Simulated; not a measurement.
# GeCu2Se4Cd, r2SCAN: a self-consistent calculation at fixed positions

Program: an electronic-structure code (development build), plane waves with its own PAW datasets. The cell is strained, with displaced atoms. It was generated, and needn't be a real material.

## Input

Lengths are in Å, energies in eV and positions fractional. Keys for the starting density, mixing and convergence are left out.

```yaml
crystal:
  lattice:
    - [0.001237, 5.831819, -0.037167]
    - [5.888779, 0.001237, 0.010254]
    - [2.935149, 2.952262, -5.644043]
  atoms:
    - { symbol: Ge, position: [0.504546, 0.488004, 0.002619] }
    - { symbol: Cu, position: [0.242663, 0.738638, 0.521971] }
    - { symbol: Cu, position: [0.743876, 0.25091, 0.506871] }
    - { symbol: Se, position: [0.430223, 0.4283, 0.722487] }
    - { symbol: Se, position: [0.609883, 0.137871, 0.268728] }
    - { symbol: Se, position: [0.849816, 0.870601, 0.7516] }
    - { symbol: Se, position: [0.133075, 0.604254, 0.268218] }
    - { symbol: Cd, position: [0.010632, 0.993258, 0.013033] }
kpoints:
  mp_grid: { grid: [4, 4, 3], shift: [0.0, 0.5, 0.0] }
magnetization:
  spin_polarized: false
scf:
  occupations: { method: fermi_dirac }
  lower_state_search: "off"
hamiltonian:
  pseudopotentials: { kind: paw }
  xc: r2scan
basis:
  ecutwfc: 500
```

## Result

- Free energy: -47749.1093 eV per cell, -5968.6387 eV per atom (its zero depends on the PAW datasets)
- Energy extrapolated to zero smearing: -47749.1063 eV per cell
- Valence electrons: 136
- k-points at the start of the run: 24
- Spin: not polarised

Electrons near each atom are the smooth valence density's integral over a sphere (radii in Å: Ge 1.40, Cu 1.40, Se 1.40, Cd 1.40). The spheres may overlap, only waves up to 11 Å⁻¹ are summed, and the values aren't ionic charges.

| Atom | Electrons |
|---|---|
| Ge 1 | 12.97 |
| Cu 2 | 18.45 |
| Cu 3 | 18.56 |
| Se 4 | 15.14 |
| Se 5 | 15.09 |
| Se 6 | 15.11 |
| Se 7 | 15.11 |
| Cd 8 | 18.66 |

Long-wave Fourier components of the smooth valence density, as its integral over the cell times exp(-iG·r), in electrons:

| h k l | d, Å | Re | Im |
|---|---|---|---|
| 0 0 1 | 5.630 | -10.6 | 1.50 |
| 0 1 0 | 5.226 | -1.07 | 1.73 |
| 0 1 1 | 5.211 | 1.12 | -0.69 |
| 1 0 1 | 5.205 | 2.07 | -3.64 |
| 1 0 0 | 5.152 | -0.50 | 3.09 |
| 1 1 1 | 4.144 | -4.15 | 1.40 |
| 1 -1 0 | 4.143 | -5.65 | -1.60 |
| 1 -1 1 | 3.355 | 54.0 | 39.5 |
| 1 1 2 | 3.348 | 48.3 | -51.1 |
| 1 1 0 | 3.327 | 58.8 | 46.0 |
| 1 -1 -1 | 3.319 | 56.7 | -43.7 |
| 1 0 2 | 3.175 | 3.63 | -2.39 |
| 0 1 -1 | 3.170 | 13.7 | 2.92 |
| 0 1 2 | 3.160 | 7.74 | -1.00 |

This state isn't known to be the ground state.
